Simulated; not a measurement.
# Cs3AlTe6, PBEsol: a self-consistent calculation at fixed positions

Program: an electronic-structure code (development build), plane waves with its own PAW datasets. The cell is a known structure type with other elements put in, at an estimated volume. It was generated, and needn't be a real material.

## Input

Lengths are in Å, energies in eV and positions fractional. Keys for the starting density, mixing and convergence are left out.

```yaml
crystal:
  lattice:
    - [0.0, 5.499277, 5.499277]
    - [5.499277, 0.0, 5.499277]
    - [5.499277, 5.499277, 0.0]
  atoms:
    - { symbol: Cs, position: [0.75, 0.75, 0.75] }
    - { symbol: Cs, position: [0.25, 0.25, 0.25] }
    - { symbol: Cs, position: [0.0, 0.0, 0.0] }
    - { symbol: Al, position: [0.5, 0.5, 0.5] }
    - { symbol: Te, position: [0.2965, 0.7035, 0.7035] }
    - { symbol: Te, position: [0.7035, 0.2965, 0.7035] }
    - { symbol: Te, position: [0.7035, 0.2965, 0.2965] }
    - { symbol: Te, position: [0.2965, 0.7035, 0.2965] }
    - { symbol: Te, position: [0.7035, 0.7035, 0.2965] }
    - { symbol: Te, position: [0.2965, 0.2965, 0.7035] }
kpoints:
  mp_grid: { grid: [3, 3, 3], shift: [0.0, 0.0, 0.0] }
magnetization:
  spin_polarized: false
scf:
  occupations: { method: gaussian, width: 0.0465 }
  lower_state_search: "off"
hamiltonian:
  pseudopotentials: { kind: paw }
  xc: pbesol
basis:
  ecutwfc: 420
```

## Result

- Free energy: -58686.4229 eV per cell, -5868.6423 eV per atom (its zero depends on the PAW datasets)
- Energy extrapolated to zero smearing: -58686.4162 eV per cell
- Valence electrons: 126
- k-points at the start of the run: 4
- Spin: not polarised

Electrons near each atom are the smooth valence density's integral over a sphere (radii in Å: Cs 1.40, Al 1.40, Te 1.40). The spheres may overlap, only waves up to 11 Å⁻¹ are summed, and the values aren't ionic charges.

| Atom | Electrons |
|---|---|
| Cs 1 | 6.69 |
| Cs 2 | 6.69 |
| Cs 3 | 6.81 |
| Al 4 | 4.56 |
| Te 5 | 14.31 |
| Te 6 | 14.31 |
| Te 7 | 14.31 |
| Te 8 | 14.31 |
| Te 9 | 14.31 |
| Te 10 | 14.31 |

Long-wave Fourier components of the smooth valence density, as its integral over the cell times exp(-iG·r), in electrons:

| h k l | d, Å | Re | Im |
|---|---|---|---|
| 0 0 1 | 6.350 | -19.4 | 0.00 |
| 0 1 0 | 6.350 | -19.4 | 0.00 |
| 1 0 0 | 6.350 | -19.4 | 0.00 |
| 1 1 1 | 6.350 | -19.4 | 0.00 |
| 0 1 1 | 5.499 | 27.0 | 0.00 |
| 1 0 1 | 5.499 | 27.0 | 0.00 |
| 1 1 0 | 5.499 | 27.0 | 0.00 |
| 0 1 -1 | 3.889 | -0.40 | 0.00 |
| 1 0 -1 | 3.889 | -0.40 | 0.00 |
| 1 1 2 | 3.889 | -0.40 | 0.00 |
| 1 -1 0 | 3.889 | -0.40 | 0.00 |
| 1 2 1 | 3.889 | -0.40 | 0.00 |
| 2 1 1 | 3.889 | -0.40 | 0.00 |
| 1 1 -1 | 3.316 | 6.61 | 0.00 |

This state isn't known to be the ground state.
